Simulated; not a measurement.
# SnC2O4, HSE06: a self-consistent calculation at fixed positions

Program: an electronic-structure code (development build), plane waves with its own PAW datasets. The system is an isolated atom, molecule or cluster in a periodic box.

## Input

Lengths are in Å, energies in eV and positions fractional. Keys for the starting density, mixing and convergence are left out.

```yaml
crystal:
  lattice:
    - [12.836666, 0.0, 0.0]
    - [0.0, 13.37078, 0.0]
    - [0.0, 0.0, 11.500242]
  atoms:
    - { symbol: Sn, position: [0.544542294, 0.444836626, 0.513920996] }
    - { symbol: C, position: [0.416875947, 0.501881865, 0.418451635] }
    - { symbol: O, position: [0.342245306, 0.52934836, 0.382017063] }
    - { symbol: C, position: [0.582012979, 0.584233064, 0.573914629] }
    - { symbol: O, position: [0.59746255, 0.671426168, 0.617982937] }
    - { symbol: O, position: [0.657754694, 0.399592066, 0.576151635] }
    - { symbol: O, position: [0.516906641, 0.328573832, 0.454062719] }
kpoints:
  mp_grid: { grid: [1, 1, 1], shift: [0, 0, 0] }
magnetization:
  spin_polarized: false
scf:
  occupations: { method: gaussian, width: 0.0289 }
hamiltonian:
  pseudopotentials: { kind: paw }
  xc: hse06
basis:
  ecutwfc: 420
```

## Result

- Free energy: -8783.8695 eV per cell, -1254.8385 eV per atom (its zero depends on the PAW datasets)
- Valence electrons: 46
- k-points at the start of the run: 1
- Spin: not polarised

Electrons near each atom are the smooth valence density's integral over a sphere (radii in Å: Sn 1.40, C 1.06, O 0.95). The spheres may overlap, only waves up to 11 Å⁻¹ are summed, and the values aren't ionic charges.

| Atom | Electrons |
|---|---|
| Sn 1 | 13.80 |
| C 2 | 4.99 |
| O 3 | 6.03 |
| C 4 | 4.14 |
| O 5 | 5.70 |
| O 6 | 5.68 |
| O 7 | 5.69 |

Long-wave Fourier components of the smooth valence density, as its integral over the cell times exp(-iG·r), in electrons:

| h k l | d, Å | Re | Im |
|---|---|---|---|
| 0 1 0 | 13.371 | -35.7 | -5.56 |
| 1 0 0 | 12.837 | -36.6 | 8.04 |
| 0 0 1 | 11.500 | -39.6 | 2.12 |
| 1 1 0 | 9.260 | 30.0 | 0.81 |
| 1 -1 0 | 9.260 | 26.2 | -9.55 |
| 0 1 1 | 8.719 | 27.8 | 6.33 |
| 0 1 -1 | 8.719 | 33.9 | 6.69 |
| 1 0 1 | 8.566 | 22.3 | -9.34 |
| 1 0 -1 | 8.566 | 41.7 | -5.78 |
| 1 1 1 | 7.213 | -15.6 | -2.45 |
| 1 1 -1 | 7.213 | -37.9 | -0.26 |
| 1 -1 1 | 7.213 | -18.1 | 12.6 |
| 1 -1 -1 | 7.213 | -27.0 | 8.43 |
| 0 2 0 | 6.685 | 14.6 | 8.55 |

This state isn't known to be the ground state.
